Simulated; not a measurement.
# Ru2LiO6Ag3, PBE: a self-consistent calculation at fixed positions

Program: an electronic-structure code (development build), plane waves with its own PAW datasets. The cell is a slab in vacuum. It was generated, and needn't be a real material.

## Input

Lengths are in Å, energies in eV and positions fractional. Keys for the starting density, mixing and convergence are left out.

```yaml
crystal:
  lattice:
    - [5.257903, 0.0, 0.0]
    - [0.906044, -6.531597, 0.0]
    - [0.0, 0.0, 19.9769465]
  atoms:
    - { symbol: Ru, position: [0.974777, 0.131689, 0.52960338] }
    - { symbol: Ru, position: [0.483879, 0.057263, 0.45918363] }
    - { symbol: Li, position: [0.46711, 0.197555, 0.6024389] }
    - { symbol: O, position: [0.173798, 0.927121, 0.47071524] }
    - { symbol: O, position: [0.27371, 0.273171, 0.51697909] }
    - { symbol: O, position: [0.668857, 0.841642, 0.3975611] }
    - { symbol: O, position: [0.764669, 0.214722, 0.44180161] }
    - { symbol: O, position: [0.791863, 0.354077, 0.58776667] }
    - { symbol: O, position: [0.683282, 0.97942, 0.54011912] }
    - { symbol: Ag, position: [0.719929, 0.526204, 0.42102995] }
    - { symbol: Ag, position: [0.730159, 0.663777, 0.56452103] }
    - { symbol: Ag, position: [0.230879, 0.602601, 0.49387507] }
kpoints:
  mp_grid: { grid: [4, 3, 1], shift: [0.5, 0.5, 0.0] }
magnetization:
  spin_polarized: false
scf:
  occupations: { method: fermi_dirac }
hamiltonian:
  pseudopotentials: { kind: paw }
  xc: pbe
basis:
  ecutwfc: 420
efield:
  axis: 3
  dipole_correction: true
```

## Result

- Free energy: -38128.1097 eV per cell, -3177.3425 eV per atom (its zero depends on the PAW datasets)
- Energy extrapolated to zero smearing: -38127.9160 eV per cell
- Valence electrons: 128
- k-points at the start of the run: 6
- Spin: not polarised

Electrons near each atom are the smooth valence density's integral over a sphere (radii in Å: Ru 1.40, Li 1.40, O 0.95, Ag 1.40). The spheres may overlap, only waves up to 11 Å⁻¹ are summed, and the values aren't ionic charges.

| Atom | Electrons |
|---|---|
| Ru 1 | 15.51 |
| Ru 2 | 15.51 |
| Li 3 | 2.83 |
| O 4 | 5.64 |
| O 5 | 5.68 |
| O 6 | 5.46 |
| O 7 | 5.60 |
| O 8 | 5.56 |
| O 9 | 5.70 |
| Ag 10 | 18.03 |
| Ag 11 | 18.06 |
| Ag 12 | 17.95 |

Long-wave Fourier components of the smooth valence density, as the integral over the cell of the density times exp(-iG·r), in electrons:

| h k l | d, Å | Re | Im |
|---|---|---|---|
| 0 0 1 | 19.977 | -119 | -3.23 |
| 0 0 2 | 9.989 | 93.7 | 5.07 |
| 0 0 3 | 6.659 | -60.4 | -4.79 |
| 0 1 0 | 6.532 | -5.41 | 2.70 |
| 0 1 1 | 6.208 | 6.04 | -1.90 |
| 0 1 -1 | 6.208 | 1.63 | -2.03 |
| 0 1 2 | 5.467 | -2.47 | -0.06 |
| 0 1 -2 | 5.467 | 3.16 | 0.22 |
| 1 0 0 | 5.208 | -6.62 | 26.8 |
| 1 0 1 | 5.040 | 5.71 | -15.3 |
| 1 0 -1 | 5.040 | 4.54 | -27.3 |
| 0 0 4 | 4.994 | 27.6 | 2.63 |
| 0 1 3 | 4.663 | -4.50 | 2.30 |
| 0 1 -3 | 4.663 | -6.87 | 2.03 |

This state isn't known to be the ground state.
